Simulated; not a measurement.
# O6Sr2CuTe, a composed functional +U: a self-consistent calculation at fixed positions

Program: an electronic-structure code (development build), plane waves with its own PAW datasets. The cell is disordered. It was generated, and needn't be a real material.

## Input

Lengths are in Å, energies in eV and positions fractional. Keys for the starting density, mixing and convergence are left out.

```yaml
crystal:
  lattice:
    - [4.951716, -0.082443, -1.208831]
    - [0.962668, 4.961228, -0.90226]
    - [0.776067, 1.633367, 5.29633]
  atoms:
    - { symbol: O, position: [0.536867, 0.465299, 0.970503] }
    - { symbol: O, position: [0.740191, 0.137544, 0.181641] }
    - { symbol: O, position: [0.469191, 0.156322, 0.959906] }
    - { symbol: O, position: [0.968982, 0.648461, 0.103421] }
    - { symbol: O, position: [0.066666, 0.247969, 0.263848] }
    - { symbol: O, position: [0.280291, 0.398302, 0.103291] }
    - { symbol: Sr, position: [0.322242, 0.614434, 0.468478] }
    - { symbol: Sr, position: [0.933015, 0.345773, 0.784782] }
    - { symbol: Cu, position: [0.277337, 0.825358, 0.948057] }
    - { symbol: Te, position: [0.636078, 0.991548, 0.582057] }
kpoints:
  mp_grid: { grid: [4, 4, 4], shift: [0.5, 0.0, 0.0] }
magnetization:
  spin_polarized: false
scf:
  occupations: { method: cold, width: 0.0236 }
  lower_state_search: "off"
hamiltonian:
  pseudopotentials: { kind: paw }
  xc: { exchange: r2scan, correlation: pbesol }
  hubbard:
    projectors: all-electron-ortho-atomic
    sites: [{ species: Cu, l: d, u: 6.68, j: 0.48 }]
basis:
  ecutwfc: 500
```

## Result

- Free energy: -24163.4320 eV per cell, -2416.3432 eV per atom (its zero depends on the PAW datasets)
- Energy extrapolated to zero smearing: -24163.4319 eV per cell
- Valence electrons: 91
- k-points at the start of the run: 32
- Spin: not polarised

Electrons near each atom are the smooth valence density's integral over a sphere (radii in Å: O 0.95, Sr 1.40, Cu 1.40, Te 1.40). The spheres may overlap, only waves up to 11 Å⁻¹ are summed, and the values aren't ionic charges.

| Atom | Electrons |
|---|---|
| O 1 | 5.64 |
| O 2 | 5.40 |
| O 3 | 5.56 |
| O 4 | 5.46 |
| O 5 | 5.47 |
| O 6 | 5.57 |
| Sr 7 | 8.13 |
| Sr 8 | 8.17 |
| Cu 9 | 18.63 |
| Te 10 | 14.20 |

Eigenvalues of the Hubbard occupation matrices (for one spin):

- Cu 9 3d: 0.96 0.98 0.98 0.99 1.00

Long-wave Fourier components of the smooth valence density, as its integral over the cell times exp(-iG·r), in electrons:

| h k l | d, Å | Re | Im |
|---|---|---|---|
| 0 0 1 | 5.495 | 20.4 | 3.21 |
| 0 1 0 | 4.952 | 5.12 | 0.85 |
| 1 0 0 | 4.945 | -9.39 | -11.3 |
| 0 1 1 | 4.025 | -11.5 | 9.45 |
| 1 1 0 | 3.974 | 6.59 | 4.94 |
| 1 0 -1 | 3.935 | 3.53 | -9.52 |
| 1 0 1 | 3.462 | -1.41 | -24.2 |
| 0 1 -1 | 3.408 | 0.66 | -2.88 |
| 1 1 1 | 3.267 | 18.2 | -6.69 |
| 1 1 -1 | 3.175 | 4.62 | -8.26 |
| 1 -1 0 | 3.162 | -23.7 | 10.0 |
| 1 -1 -1 | 2.994 | -9.41 | -10.2 |
| 0 0 2 | 2.747 | 18.5 | -2.31 |
| 0 1 2 | 2.591 | -1.66 | 15.0 |

This state isn't known to be the ground state.
